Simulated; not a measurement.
# CaF6Ti, revPBE: a self-consistent calculation at fixed positions

Program: an electronic-structure code (development build), plane waves with its own PAW datasets. The cell is strained, with displaced atoms. It was generated, and needn't be a real material.

## Input

Lengths are in Å, energies in eV and positions fractional. Keys for the starting density, mixing and convergence are left out.

```yaml
crystal:
  lattice:
    - [2.94777, 1.700306, 4.813635]
    - [-2.950974, 1.703304, 4.814536]
    - [-2.946775, -5.109097, 0.002279]
  atoms:
    - { symbol: Ca, position: [0.00778, 0.493348, 0.505488] }
    - { symbol: F, position: [0.465995, 0.723214, 0.231124] }
    - { symbol: F, position: [0.950017, 0.231558, 0.715054] }
    - { symbol: F, position: [0.958527, 0.231245, 0.235358] }
    - { symbol: F, position: [0.534202, 0.279314, 0.766112] }
    - { symbol: F, position: [0.041628, 0.767344, 0.767829] }
    - { symbol: F, position: [0.035766, 0.77061, 0.274987] }
    - { symbol: Ti, position: [0.010209, 0.995935, 0.006127] }
kpoints:
  mp_grid: { grid: [4, 4, 4], shift: [0.0, 0.0, 0.0] }
magnetization:
  spin_polarized: false
scf:
  occupations: { method: fermi_dirac }
  lower_state_search: "off"
hamiltonian:
  pseudopotentials: { kind: paw }
  xc: revpbe
basis:
  ecutwfc: 420
```

## Result

- Free energy: -9193.5087 eV per cell, -1149.1886 eV per atom (its zero depends on the PAW datasets)
- Energy extrapolated to zero smearing: -9193.5087 eV per cell
- Valence electrons: 64
- k-points at the start of the run: 36
- Spin: not polarised

Electrons near each atom are the smooth valence density's integral over a sphere (radii in Å: Ca 1.40, F 0.96, Ti 1.40). The spheres may overlap, only waves up to 11 Å⁻¹ are summed, and the values aren't ionic charges.

| Atom | Electrons |
|---|---|
| Ca 1 | 8.57 |
| F 2 | 6.71 |
| F 3 | 6.71 |
| F 4 | 6.71 |
| F 5 | 6.71 |
| F 6 | 6.71 |
| F 7 | 6.71 |
| Ti 8 | 11.43 |

Long-wave Fourier components of the smooth valence density, as its integral over the cell times exp(-iG·r), in electrons:

| h k l | d, Å | Re | Im |
|---|---|---|---|
| 0 0 1 | 4.819 | 1.96 | -0.14 |
| 0 1 0 | 4.818 | 2.44 | -0.09 |
| 1 1 0 | 4.815 | 16.4 | -0.10 |
| 1 0 -1 | 4.814 | 2.00 | -0.12 |
| 1 0 0 | 4.172 | 27.4 | -0.34 |
| 0 1 1 | 4.171 | 27.2 | 0.31 |
| 1 1 -1 | 4.170 | 27.3 | 0.07 |
| 0 1 -1 | 2.952 | 1.57 | 1.64 |
| 1 1 1 | 2.950 | 2.36 | -0.08 |
| 1 -1 -1 | 2.949 | 1.56 | -0.50 |
| 1 2 0 | 2.949 | 2.61 | -0.43 |
| 1 0 -2 | 2.949 | 1.62 | -0.01 |
| 2 1 -1 | 2.947 | 2.62 | -0.77 |
| 1 0 1 | 2.517 | -2.72 | -0.62 |

This state isn't known to be the ground state.
